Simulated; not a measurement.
# F6Rb2Th, a composed functional: a self-consistent calculation at fixed positions

Program: an electronic-structure code (development build), plane waves with its own PAW datasets. The cell is strained, with displaced atoms. It was generated, and needn't be a real material.

## Input

Lengths are in Å, energies in eV and positions fractional. Keys for the starting density, mixing and convergence are left out.

```yaml
crystal:
  lattice:
    - [3.425057, 5.96512, -0.016774]
    - [-3.514956, 6.017023, 0.11743]
    - [-0.075037, 0.032493, 3.893296]
  atoms:
    - { symbol: F, position: [0.223372, 0.783869, 0.504747] }
    - { symbol: F, position: [0.789369, 0.003572, 0.466163] }
    - { symbol: F, position: [0.991431, 0.235919, 0.523872] }
    - { symbol: Rb, position: [0.347792, 0.325242, 0.510958] }
    - { symbol: Rb, position: [0.652208, 0.662513, 0.519083] }
    - { symbol: F, position: [0.63359, 0.372344, 0.011142] }
    - { symbol: F, position: [0.372644, 0.004842, 0.979903] }
    - { symbol: F, position: [0.010525, 0.647067, 0.001439] }
    - { symbol: Th, position: [0.985584, 0.013342, 0.013761] }
kpoints:
  mp_grid: { grid: [3, 3, 5], shift: [0.0, 0.0, 0.0] }
magnetization:
  spin_polarized: false
scf:
  occupations: { method: fermi_dirac }
  lower_state_search: "off"
hamiltonian:
  pseudopotentials: { kind: paw }
  xc: { exchange: { b88: 0.61, rpw86: 0.39 }, correlation: pbe }
basis:
  ecutwfc: 420
```

## Result

- Free energy: -24767.6834 eV per cell, -2751.9648 eV per atom (its zero depends on the PAW datasets)
- Energy extrapolated to zero smearing: -24767.6834 eV per cell
- Valence electrons: 72
- k-points at the start of the run: 23
- Spin: not polarised

Electrons near each atom are the smooth valence density's integral over a sphere (radii in Å: F 0.96, Rb 1.40, Th 1.40). The spheres may overlap, only waves up to 11 Å⁻¹ are summed, and the values aren't ionic charges.

| Atom | Electrons |
|---|---|
| F 1 | 6.71 |
| F 2 | 6.75 |
| F 3 | 6.71 |
| Rb 4 | 7.48 |
| Rb 5 | 7.49 |
| F 6 | 6.68 |
| F 7 | 6.67 |
| F 8 | 6.67 |
| Th 9 | 8.34 |

Long-wave Fourier components of the smooth valence density, as its integral over the cell times exp(-iG·r), in electrons:

| h k l | d, Å | Re | Im |
|---|---|---|---|
| 0 1 0 | 6.040 | 8.08 | -0.88 |
| 1 1 0 | 5.990 | 9.85 | 0.00 |
| 1 0 0 | 5.965 | 7.09 | 0.67 |
| 0 0 1 | 3.891 | -5.10 | 0.63 |
| 1 2 0 | 3.483 | 1.55 | -3.47 |
| 1 -1 0 | 3.468 | 2.37 | -5.01 |
| 2 1 0 | 3.439 | 4.61 | 7.87 |
| 0 1 1 | 3.335 | 0.22 | -0.63 |
| 1 0 -1 | 3.297 | -2.30 | 0.73 |
| 1 1 1 | 3.287 | 1.68 | -0.41 |
| 1 1 -1 | 3.239 | -4.09 | 2.95 |
| 1 0 1 | 3.222 | 1.48 | -0.43 |
| 0 1 -1 | 3.211 | -0.53 | 1.16 |
| 0 2 0 | 3.020 | -1.72 | -0.07 |

This state isn't known to be the ground state.
